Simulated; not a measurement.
# La2Cu2Sb4, PBE: a self-consistent calculation at fixed positions

Program: an electronic-structure code (development build), plane waves with its own PAW datasets. The cell is a known structure type with other elements put in, at an estimated volume. It was generated, and needn't be a real material.

## Input

Lengths are in Å, energies in eV and positions fractional. Keys for the starting density, mixing and convergence are left out.

```yaml
crystal:
  lattice:
    - [4.365045, 0.0, 0.0]
    - [0.0, 4.365045, 0.0]
    - [0.0, 0.0, 10.140558]
  atoms:
    - { symbol: La, position: [0.25, 0.25, 0.7448] }
    - { symbol: La, position: [0.75, 0.75, 0.2552] }
    - { symbol: Cu, position: [0.75, 0.25, 0.0] }
    - { symbol: Cu, position: [0.25, 0.75, 0.0] }
    - { symbol: Sb, position: [0.75, 0.25, 0.5] }
    - { symbol: Sb, position: [0.25, 0.75, 0.5] }
    - { symbol: Sb, position: [0.25, 0.25, 0.1645] }
    - { symbol: Sb, position: [0.75, 0.75, 0.8355] }
kpoints:
  mp_grid: { grid: [4, 4, 2], shift: [0.0, 0.0, 0.0] }
magnetization:
  spin_polarized: false
scf:
  occupations: { method: fermi_dirac }
  lower_state_search: "off"
hamiltonian:
  pseudopotentials: { kind: paw }
  xc: pbe
basis:
  ecutwfc: 420
```

## Result

- Free energy: -51694.2150 eV per cell, -6461.7769 eV per atom (its zero depends on the PAW datasets)
- Energy extrapolated to zero smearing: -51694.1866 eV per cell
- Valence electrons: 120
- k-points at the start of the run: 12
- Spin: not polarised

Electrons near each atom are the smooth valence density's integral over a sphere (radii in Å: La 1.40, Cu 1.40, Sb 1.40). The spheres may overlap, only waves up to 11 Å⁻¹ are summed, and the values aren't ionic charges.

| Atom | Electrons |
|---|---|
| La 1 | 8.26 |
| La 2 | 8.26 |
| Cu 3 | 18.43 |
| Cu 4 | 18.43 |
| Sb 5 | 13.13 |
| Sb 6 | 13.13 |
| Sb 7 | 13.19 |
| Sb 8 | 13.19 |

Long-wave Fourier components of the smooth valence density, as its integral over the cell times exp(-iG·r), in electrons:

| h k l | d, Å | Re | Im |
|---|---|---|---|
| 0 0 1 | 10.141 | 22.5 | 0.00 |
| 0 0 2 | 5.070 | 32.2 | 0.00 |
| 0 1 1 | 4.009 | -6.82 | 0.00 |
| 0 1 -1 | 4.009 | 6.82 | 0.00 |
| 1 0 1 | 4.009 | -6.82 | 0.00 |
| 1 0 -1 | 4.009 | 6.82 | 0.00 |
| 0 0 3 | 3.380 | -7.27 | 0.00 |
| 0 1 2 | 3.308 | -17.5 | 0.00 |
| 0 1 -2 | 3.308 | 17.5 | 0.00 |
| 1 0 2 | 3.308 | -17.5 | 0.00 |
| 1 0 -2 | 3.308 | 17.5 | 0.00 |
| 1 1 0 | 3.087 | 21.2 | 0.00 |
| 1 -1 0 | 3.087 | -21.2 | 0.00 |
| 1 1 1 | 2.953 | 2.68 | 0.00 |

This state isn't known to be the ground state.
